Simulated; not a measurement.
# In2Re3Lu, PBE with spin-orbit coupling: a self-consistent calculation at fixed positions

Program: an electronic-structure code (development build), plane waves with its own PAW datasets. The cell is a known structure type with other elements put in, at an estimated volume. It was generated, and needn't be a real material.

## Input

Lengths are in Å, energies in eV and positions fractional. Keys for the starting density, mixing and convergence are left out.

```yaml
crystal:
  lattice:
    - [6.303761, 0.0, 0.0]
    - [-3.15188, 5.459218, 0.0]
    - [0.0, 0.0, 3.540737]
  atoms:
    - { symbol: In, position: [0.3333, 0.6667, 0.0] }
    - { symbol: In, position: [0.6666, 0.3333, 0.0] }
    - { symbol: Re, position: [0.5, 0.0, 0.5] }
    - { symbol: Re, position: [0.5, 0.5, 0.5] }
    - { symbol: Re, position: [0.0, 0.5, 0.5] }
    - { symbol: Lu, position: [0.0, 0.0, 0.0] }
kpoints:
  mp_grid: { grid: [4, 4, 5], shift: [0.0, 0.0, 0.5] }
magnetization:
  noncollinear: true
  spin_orbit: true
scf:
  occupations: { method: fermi_dirac }
hamiltonian:
  pseudopotentials: { kind: paw_fr }
  xc: pbe
basis:
  ecutwfc: 420
```

## Result

- Free energy: -58625.5853 eV per cell, -9770.9309 eV per atom (its zero depends on the PAW datasets)
- Energy extrapolated to zero smearing: -58625.4774 eV per cell
- Valence electrons: 96
- k-points at the start of the run: 21
- Spin: spinor wavefunctions, with every site's spin moment under 0.01 μB

Electrons near each atom are the smooth valence density's integral over a sphere (radii in Å: In 1.40, Re 1.40, Lu 1.40). The spheres may overlap, only waves up to 11 Å⁻¹ are summed, and the values aren't ionic charges.

| Atom | Electrons |
|---|---|
| In 1 | 12.33 |
| In 2 | 12.33 |
| Re 3 | 13.64 |
| Re 4 | 13.64 |
| Re 5 | 13.64 |
| Lu 6 | 22.59 |

Long-wave Fourier components of the smooth valence density, as its integral over the cell times exp(-iG·r), in electrons:

| h k l | d, Å | Re | Im |
|---|---|---|---|
| 0 1 0 | 5.459 | -1.37 | 0.00 |
| 1 0 0 | 5.459 | -1.38 | 0.00 |
| 1 -1 0 | 5.459 | -1.38 | 0.00 |
| 0 0 1 | 3.541 | 6.98 | 0.00 |
| 1 1 0 | 3.152 | 24.6 | 0.01 |
| 1 -2 0 | 3.152 | 24.6 | 0.01 |
| 2 -1 0 | 3.152 | 24.6 | 0.01 |
| 0 1 1 | 2.971 | 17.6 | 0.00 |
| 0 1 -1 | 2.971 | 17.6 | 0.00 |
| 1 0 1 | 2.971 | 17.6 | 0.00 |
| 1 0 -1 | 2.971 | 17.6 | 0.00 |
| 1 -1 1 | 2.971 | 17.6 | 0.00 |
| 1 -1 -1 | 2.971 | 17.6 | 0.00 |
| 0 2 0 | 2.730 | 31.2 | 0.00 |

This state isn't known to be the ground state.
